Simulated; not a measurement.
# Ag2Be3, PBE: a self-consistent calculation at fixed positions

Program: an electronic-structure code (development build), plane waves with its own PAW datasets. The cell is a crystal's, with a point defect. It was generated, and needn't be a real material.

## Input

Lengths are in Å, energies in eV and positions fractional. Keys for the starting density, mixing and convergence are left out.

```yaml
crystal:
  lattice:
    - [0.041373, 3.157343, 3.127677]
    - [3.204005, 0.021328, 3.147722]
    - [3.214611, 3.187992, 0.010723]
  atoms:
    - { symbol: Ag, position: [0.991875, 0.994838, 0.040181] }
    - { symbol: Ag, position: [0.253777, 0.240348, 0.228691] }
    - { symbol: Be, position: [0.616548, 0.627429, 0.65667] }
    - { symbol: Be, position: [0.620246, 0.624227, 0.129805] }
    - { symbol: Be, position: [0.633888, 0.151105, 0.624199] }
kpoints:
  mp_grid: { grid: [5, 5, 5], shift: [0.5, 0.5, 0.5] }
magnetization:
  spin_polarized: false
scf:
  occupations: { method: fermi_dirac }
  lower_state_search: "off"
hamiltonian:
  pseudopotentials: { kind: paw }
  xc: pbe
basis:
  ecutwfc: 420
```

## Result

- Free energy: -15457.9253 eV per cell, -3091.5851 eV per atom (its zero depends on the PAW datasets)
- Energy extrapolated to zero smearing: -15457.8974 eV per cell
- Valence electrons: 44
- k-points at the start of the run: 63
- Spin: not polarised

Electrons near each atom are the smooth valence density's integral over a sphere (radii in Å: Ag 1.40, Be 1.31). The spheres may overlap, only waves up to 11 Å⁻¹ are summed, and the values aren't ionic charges.

| Atom | Electrons |
|---|---|
| Ag 1 | 18.31 |
| Ag 2 | 18.32 |
| Be 3 | 1.96 |
| Be 4 | 2.01 |
| Be 5 | 2.00 |

Long-wave Fourier components of the smooth valence density, as its integral over the cell times exp(-iG·r), in electrons:

| h k l | d, Å | Re | Im |
|---|---|---|---|
| 1 1 1 | 3.678 | 10.9 | 11.0 |
| 0 0 1 | 3.661 | 15.2 | -16.9 |
| 0 1 0 | 3.645 | 14.3 | -13.2 |
| 1 0 0 | 3.614 | 11.9 | -11.6 |
| 0 1 1 | 3.188 | -0.09 | -4.76 |
| 1 0 1 | 3.162 | -0.32 | -4.70 |
| 1 1 0 | 3.132 | 0.18 | -0.04 |
| 1 1 2 | 2.264 | 18.1 | -1.05 |
| 1 2 1 | 2.245 | 18.9 | 0.97 |
| 0 1 -1 | 2.229 | 18.6 | 2.05 |
| 1 -1 0 | 2.227 | 19.1 | -0.63 |
| 1 0 -1 | 2.224 | 18.5 | 1.37 |
| 2 1 1 | 2.222 | 18.9 | 0.25 |
| 1 2 2 | 1.931 | 10.1 | -10.3 |

This state isn't known to be the ground state.
